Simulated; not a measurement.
# RuHf, PBE: a self-consistent calculation at fixed positions

Program: an electronic-structure code (development build), plane waves with its own PAW datasets. The cell is a known structure type with other elements put in, at an estimated volume. It was generated, and needn't be a real material.

## Input

Lengths are in Å, energies in eV and positions fractional. Keys for the starting density, mixing and convergence are left out.

```yaml
crystal:
  lattice:
    - [3.210651, 0.0, 0.0]
    - [0.0, 3.210651, 0.0]
    - [0.0, 0.0, 3.210651]
  atoms:
    - { symbol: Ru, position: [0.5, 0.5, 0.5] }
    - { symbol: Hf, position: [0.0, 0.0, 0.0] }
kpoints:
  mp_grid: { grid: [6, 6, 6], shift: [0.0, 0.0, 0.0] }
magnetization:
  spin_polarized: false
scf:
  occupations: { method: fermi_dirac }
  lower_state_search: "off"
hamiltonian:
  pseudopotentials: { kind: paw }
  xc: pbe
basis:
  ecutwfc: 420
```

## Result

- Free energy: -21601.5186 eV per cell, -10800.7593 eV per atom (its zero depends on the PAW datasets)
- Energy extrapolated to zero smearing: -21601.5037 eV per cell
- Valence electrons: 42
- k-points at the start of the run: 20
- Spin: not polarised

Electrons near each atom are the smooth valence density's integral over a sphere (radii in Å: Ru 1.40, Hf 1.40). The spheres may overlap, only waves up to 11 Å⁻¹ are summed, and the values aren't ionic charges.

| Atom | Electrons |
|---|---|
| Ru 1 | 15.33 |
| Hf 2 | 24.21 |

Long-wave Fourier components of the smooth valence density, as its integral over the cell times exp(-iG·r), in electrons:

| h k l | d, Å | Re | Im |
|---|---|---|---|
| 0 0 1 | 3.211 | 7.89 | 0.00 |
| 0 1 0 | 3.211 | 7.89 | 0.00 |
| 1 0 0 | 3.211 | 7.89 | 0.00 |
| 0 1 1 | 2.270 | 20.9 | 0.00 |
| 0 1 -1 | 2.270 | 20.9 | 0.00 |
| 1 0 1 | 2.270 | 20.9 | 0.00 |
| 1 0 -1 | 2.270 | 20.9 | 0.00 |
| 1 1 0 | 2.270 | 20.9 | 0.00 |
| 1 -1 0 | 2.270 | 20.9 | 0.00 |
| 1 1 1 | 1.854 | 6.07 | 0.00 |
| 1 1 -1 | 1.854 | 6.07 | 0.00 |
| 1 -1 1 | 1.854 | 6.07 | 0.00 |
| 1 -1 -1 | 1.854 | 6.07 | 0.00 |
| 0 0 2 | 1.605 | 12.5 | 0.00 |

This state isn't known to be the ground state.
